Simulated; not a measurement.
# Sc2Si4, r2SCAN: a self-consistent calculation at fixed positions

Program: an electronic-structure code (development build), plane waves with its own PAW datasets. The cell is a known structure type with other elements put in, at an estimated volume, with no exact symmetry. It was generated, and needn't be a real material.

## Input

Lengths are in Å, energies in eV and positions fractional. Keys for the starting density, mixing and convergence are left out.

```yaml
crystal:
  lattice:
    - [1.77024031, 3.24762975, -3.86071298]
    - [-1.84731498, 3.19585047, -0.07885497]
    - [1.99407292, 3.18430174, 3.9146882]
  atoms:
    - { symbol: Sc, position: [0.977733, 0.006744, 0.954952] }
    - { symbol: Sc, position: [0.494212, 0.960192, 0.442112] }
    - { symbol: Si, position: [0.412735, 0.354994, 0.966392] }
    - { symbol: Si, position: [0.863552, 0.365876, 0.387243] }
    - { symbol: Si, position: [0.109216, 0.653193, 0.602044] }
    - { symbol: Si, position: [0.600643, 0.706335, 0.07162] }
kpoints:
  mp_grid: { grid: [4, 6, 4], shift: [0.0, 0.5, 0.5] }
magnetization:
  spin_polarized: false
scf:
  occupations: { method: fermi_dirac }
  lower_state_search: "off"
hamiltonian:
  pseudopotentials: { kind: paw }
  xc: r2scan
basis:
  ecutwfc: 500
```

## Result

- Free energy: -6836.2637 eV per cell, -1139.3773 eV per atom (its zero depends on the PAW datasets)
- Energy extrapolated to zero smearing: -6836.2176 eV per cell
- Valence electrons: 38
- k-points at the start of the run: 48
- Spin: not polarised

Electrons near each atom are the smooth valence density's integral over a sphere (radii in Å: Sc 1.40, Si 1.40). The spheres may overlap, only waves up to 11 Å⁻¹ are summed, and the values aren't ionic charges.

| Atom | Electrons |
|---|---|
| Sc 1 | 9.71 |
| Sc 2 | 9.87 |
| Si 3 | 4.31 |
| Si 4 | 4.17 |
| Si 5 | 3.83 |
| Si 6 | 4.61 |

Long-wave Fourier components of the smooth valence density, as its integral over the cell times exp(-iG·r), in electrons:

| h k l | d, Å | Re | Im |
|---|---|---|---|
| 0 0 1 | 5.077 | 1.08 | -1.46 |
| 1 0 0 | 4.874 | -0.75 | 1.42 |
| 1 0 -1 | 3.883 | 7.29 | -4.12 |
| 1 1 0 | 3.389 | 0.19 | -1.22 |
| 0 1 1 | 3.278 | 0.68 | -2.19 |
| 1 0 1 | 3.237 | 10.4 | 5.75 |
| 1 1 1 | 3.205 | 8.46 | 6.98 |
| 0 1 0 | 3.205 | 10.3 | 1.77 |
| 1 1 -1 | 2.545 | 11.7 | -1.50 |
| 0 0 2 | 2.538 | 9.72 | 6.28 |
| 2 1 0 | 2.492 | 11.9 | 2.79 |
| 0 1 2 | 2.452 | 8.14 | 6.83 |
| 1 0 -2 | 2.438 | 0.53 | 0.92 |
| 2 0 0 | 2.437 | 10.4 | 1.72 |

This state isn't known to be the ground state.
